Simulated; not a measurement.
# PbI2, LDA: a self-consistent calculation at fixed positions

Program: an electronic-structure code (development build), plane waves with its own PAW datasets. The cell matches entry 9009142 of the Crystallography Open Database, at 1.028 times its volume per atom.

## Input

Lengths are in Å, energies in eV and positions fractional. Keys for the starting density, mixing and convergence are left out.

```yaml
crystal:
  lattice:
    - [2.29971445, 1.32773814, 7.04397943]
    - [-2.29971445, 1.32773814, 7.04397943]
    - [0.0, -2.65548638, 7.04397943]
  atoms:
    - { symbol: Pb, position: [0.0, 0.0, 0.0] }
    - { symbol: I, position: [0.245, 0.245, 0.245] }
    - { symbol: I, position: [0.755, 0.755, 0.755] }
kpoints:
  mp_grid: { grid: [5, 5, 5], shift: [0.0, 0.0, 0.0] }
magnetization:
  spin_polarized: false
scf:
  occupations: { method: gaussian, width: 0.0767 }
  lower_state_search: "off"
hamiltonian:
  pseudopotentials: { kind: paw }
  xc: lda
basis:
  ecutwfc: 420
```

## Result

- Free energy: -26315.7682 eV per cell, -8771.9227 eV per atom (its zero depends on the PAW datasets)
- Energy extrapolated to zero smearing: -26315.7682 eV per cell
- Valence electrons: 48
- k-points at the start of the run: 19
- Spin: not polarised

Electrons near each atom are the smooth valence density's integral over a sphere (radii in Å: Pb 1.40, I 1.40). The spheres may overlap, only waves up to 11 Å⁻¹ are summed, and the values aren't ionic charges.

| Atom | Electrons |
|---|---|
| Pb 1 | 11.83 |
| I 2 | 15.06 |
| I 3 | 15.06 |

Long-wave Fourier components of the smooth valence density, as its integral over the cell times exp(-iG·r), in electrons:

| h k l | d, Å | Re | Im |
|---|---|---|---|
| 1 1 1 | 7.044 | 9.21 | 0.00 |
| 0 0 1 | 3.914 | 10.0 | 0.00 |
| 0 1 0 | 3.914 | 10.0 | 0.00 |
| 1 0 0 | 3.914 | 10.0 | 0.00 |
| 0 1 1 | 3.727 | -14.8 | 0.00 |
| 1 0 1 | 3.727 | -14.8 | 0.00 |
| 1 1 0 | 3.727 | -14.8 | 0.00 |
| 2 2 2 | 3.522 | -13.9 | 0.00 |
| 1 2 1 | 3.180 | 28.9 | 0.00 |
| 2 1 1 | 3.180 | 28.9 | 0.00 |
| 1 1 2 | 3.180 | 28.9 | 0.00 |
| 2 2 1 | 2.899 | 10.2 | 0.00 |
| 1 2 2 | 2.899 | 10.2 | 0.00 |
| 2 1 2 | 2.899 | 10.2 | 0.00 |

This state isn't known to be the ground state.
